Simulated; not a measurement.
# O2, r2SCAN: a self-consistent calculation at fixed positions

Program: an electronic-structure code (development build), plane waves with its own PAW datasets. The system is an isolated atom, molecule or cluster in a periodic box.

## Input

Lengths are in Å, energies in eV and positions fractional. Keys for the starting density, mixing and convergence are left out.

```yaml
crystal:
  lattice:
    - [10.502106, 0.0, 0.0]
    - [0.0, 12.024835, 0.0]
    - [0.0, 0.0, 10.055852]
  atoms:
    - { symbol: O, position: [0.875449, 0.440937, 0.372709] }
    - { symbol: O, position: [0.786562, 0.386535, 0.398367] }
kpoints:
  mp_grid: { grid: [1, 1, 1], shift: [0.0, 0.0, 0.0] }
magnetization:
  spin_polarized: false
scf:
  occupations: { method: fermi_dirac, width: 0.0504 }
  lower_state_search: "off"
hamiltonian:
  pseudopotentials: { kind: paw }
  xc: r2scan
basis:
  ecutwfc: 500
```

## Result

- Free energy: -1130.3491 eV per cell, -565.1746 eV per atom (its zero depends on the PAW datasets)
- Energy extrapolated to zero smearing: -1130.2792 eV per cell
- Valence electrons: 12
- k-points at the start of the run: 1
- Spin: not polarised

Electrons near each atom are the smooth valence density's integral over a sphere (radii in Å: O 0.95). The spheres may overlap, only waves up to 11 Å⁻¹ are summed, and the values aren't ionic charges.

| Atom | Electrons |
|---|---|
| O 1 | 6.04 |
| O 2 | 6.04 |

Long-wave Fourier components of the smooth valence density, as its integral over the cell times exp(-iG·r), in electrons:

| h k l | d, Å | Re | Im |
|---|---|---|---|
| 0 1 0 | 12.025 | -9.89 | -5.96 |
| 1 0 0 | 10.502 | 5.44 | 9.76 |
| 0 0 1 | 10.056 | -8.71 | -7.62 |
| 1 1 0 | 7.910 | 0.34 | -10.2 |
| 1 -1 0 | 7.910 | -9.81 | -5.61 |
| 0 1 1 | 7.714 | 3.44 | 10.8 |
| 0 1 -1 | 7.714 | 10.8 | -1.93 |
| 1 0 1 | 7.263 | 2.30 | -10.8 |
| 1 0 -1 | 7.263 | -9.91 | -3.53 |
| 1 1 1 | 6.217 | -7.00 | 7.48 |
| 1 1 -1 | 6.217 | 5.98 | 7.30 |
| 1 -1 1 | 6.217 | 3.58 | 10.4 |
| 1 -1 -1 | 6.217 | 10.6 | -2.14 |
| 0 2 0 | 6.012 | 4.81 | 9.10 |

This state isn't known to be the ground state.
